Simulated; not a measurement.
# Mg4Sn4Sr4, r2SCAN: a self-consistent calculation at fixed positions

Program: an electronic-structure code (development build), plane waves with its own PAW datasets. The cell matches entry 1523525 of the Crystallography Open Database, at 1.003 times its volume per atom.

## Input

Lengths are in Å, energies in eV and positions fractional. Keys for the starting density, mixing and convergence are left out.

```yaml
crystal:
  lattice:
    - [8.187625, 0.0, 0.0]
    - [0.0, 4.924586, 0.0]
    - [0.0, 0.0, 8.758156]
  atoms:
    - { symbol: Mg, position: [0.644, 0.25, 0.066] }
    - { symbol: Mg, position: [0.856, 0.75, 0.566] }
    - { symbol: Mg, position: [0.144, 0.25, 0.434] }
    - { symbol: Mg, position: [0.356, 0.75, 0.934] }
    - { symbol: Sn, position: [0.278, 0.25, 0.108] }
    - { symbol: Sn, position: [0.222, 0.75, 0.608] }
    - { symbol: Sn, position: [0.778, 0.25, 0.392] }
    - { symbol: Sn, position: [0.722, 0.75, 0.892] }
    - { symbol: Sr, position: [0.511, 0.25, 0.688] }
    - { symbol: Sr, position: [0.989, 0.75, 0.188] }
    - { symbol: Sr, position: [0.011, 0.25, 0.812] }
    - { symbol: Sr, position: [0.489, 0.75, 0.312] }
kpoints:
  mp_grid: { grid: [3, 4, 2], shift: [0.5, 0.5, 0.0] }
magnetization:
  spin_polarized: false
scf:
  occupations: { method: cold, width: 0.0333 }
  lower_state_search: "off"
hamiltonian:
  pseudopotentials: { kind: paw }
  xc: r2scan
basis:
  ecutwfc: 500
```

## Result

- Free energy: -46088.7076 eV per cell, -3840.7256 eV per atom (its zero depends on the PAW datasets)
- Energy extrapolated to zero smearing: -46088.7076 eV per cell
- Valence electrons: 136
- k-points at the start of the run: 8
- Spin: not polarised

Electrons near each atom are the smooth valence density's integral over a sphere (radii in Å: Mg 1.40, Sn 1.40, Sr 1.40). The spheres may overlap, only waves up to 11 Å⁻¹ are summed, and the values aren't ionic charges.

| Atom | Electrons |
|---|---|
| Mg 1 | 8.85 |
| Mg 2 | 8.85 |
| Mg 3 | 8.85 |
| Mg 4 | 8.85 |
| Sn 5 | 12.37 |
| Sn 6 | 12.37 |
| Sn 7 | 12.37 |
| Sn 8 | 12.37 |
| Sr 9 | 8.01 |
| Sr 10 | 8.01 |
| Sr 11 | 8.01 |
| Sr 12 | 8.01 |

Long-wave Fourier components of the smooth valence density, as its integral over the cell times exp(-iG·r), in electrons:

| h k l | d, Å | Re | Im |
|---|---|---|---|
| 1 0 1 | 5.981 | -14.8 | 0.00 |
| 1 0 -1 | 5.981 | -14.8 | 0.00 |
| 0 0 2 | 4.379 | 12.6 | 0.00 |
| 0 1 1 | 4.293 | -16.0 | 0.00 |
| 0 1 -1 | 4.293 | 16.0 | 0.00 |
| 2 0 0 | 4.094 | -21.8 | 0.00 |
| 1 0 2 | 3.861 | -19.1 | 0.00 |
| 1 0 -2 | 3.861 | 19.1 | 0.00 |
| 1 1 1 | 3.802 | -8.46 | 0.00 |
| 1 1 -1 | 3.802 | -8.46 | 0.00 |
| 1 -1 1 | 3.802 | 8.46 | 0.00 |
| 1 -1 -1 | 3.802 | 8.46 | 0.00 |
| 2 0 1 | 3.709 | -0.68 | 0.00 |
| 2 0 -1 | 3.709 | 0.68 | 0.00 |

This state isn't known to be the ground state.
